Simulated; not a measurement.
# SmB6, PBE +U: a self-consistent calculation at fixed positions

Program: an electronic-structure code (development build), plane waves with its own PAW datasets. The cell is strained, with displaced atoms. It was generated, and needn't be a real material.

## Input

Lengths are in Å, energies in eV and positions fractional. Keys for the starting density, mixing and convergence are left out.

```yaml
crystal:
  lattice:
    - [4.136533, -0.11252, -0.040127]
    - [-0.11252, 4.14874, 0.007937]
    - [-0.040127, 0.007937, 4.12115]
  atoms:
    - { symbol: Sm, position: [0.4941, 0.48867, 0.476138], spin: 6.0 }
    - { symbol: B, position: [0.001902, 0.981872, 0.293247] }
    - { symbol: B, position: [0.017903, 0.004604, 0.691817] }
    - { symbol: B, position: [0.304452, 0.007756, 0.01077] }
    - { symbol: B, position: [0.720231, 0.984745, 0.993364] }
    - { symbol: B, position: [0.99473, 0.270369, 0.007878] }
    - { symbol: B, position: [0.002185, 0.680451, 0.983383] }
kpoints:
  mp_grid: { grid: [4, 4, 5], shift: [0.0, 0.5, 0.0] }
magnetization:
  spin_polarized: true
scf:
  occupations: { method: fermi_dirac, width: 0.0102 }
  lower_state_search: "off"
hamiltonian:
  pseudopotentials: { kind: paw }
  xc: pbe
  hubbard: { projectors: atomic, sites: [{ species: Sm, l: f, u_eff: 6.5 }] }
basis:
  ecutwfc: 420
```

## Result

- Free energy: -9182.1595 eV per cell, -1311.7371 eV per atom (its zero depends on the PAW datasets)
- Valence electrons: 34
- Spin: collinear
- Total spin moment of the cell: about 6.0 μB

Electrons near each atom are the smooth valence density's integral over a sphere (radii in Å: Sm 1.40, B 1.15). The spheres may overlap, only waves up to 11 Å⁻¹ are summed, and the values aren't ionic charges. The spin moments are the program's own, from other spheres that don't overlap.

| Atom | Electrons | Spin moment, μB |
|---|---|---|
| Sm 1 | 13.82 | 5.79 |
| B 2 | 3.74 | -0.01 |
| B 3 | 3.59 | 0.00 |
| B 4 | 3.55 | -0.01 |
| B 5 | 3.72 | 0.00 |
| B 6 | 3.82 | 0.00 |
| B 7 | 3.44 | 0.00 |

Eigenvalues of the Hubbard occupation matrices (spin up; spin down):

- Sm 1 4f: 0.01 0.98 0.98 0.99 0.99 0.99 0.99; 0.00 0.00 0.00 0.00 0.00 0.01 0.01

Long-wave Fourier components of the smooth valence density, as the integral over the cell of the density times exp(-iG·r), in electrons:

| h k l | d, Å | Re | Im |
|---|---|---|---|
| 0 1 0 | 4.144 | -4.19 | -0.72 |
| 1 0 0 | 4.131 | -4.15 | -0.55 |
| 0 0 1 | 4.121 | -4.23 | -1.70 |
| 1 -1 0 | 3.009 | 10.4 | -0.38 |
| 1 0 -1 | 2.946 | 9.83 | -0.84 |
| 0 1 1 | 2.926 | 9.54 | 1.63 |
| 0 1 -1 | 2.917 | 9.72 | -0.67 |
| 1 0 1 | 2.890 | 9.50 | 1.80 |
| 1 1 0 | 2.850 | 9.44 | 0.76 |
| 1 -1 -1 | 2.449 | -8.68 | 1.62 |
| 1 -1 1 | 2.411 | -8.54 | -0.61 |
| 1 1 -1 | 2.356 | -8.41 | 0.30 |
| 1 1 1 | 2.332 | -8.08 | -1.80 |
| 0 2 0 | 2.072 | 7.00 | 0.60 |

This state isn't known to be the ground state. An open f shell has many self-consistent states, and a run often ends in a higher one.
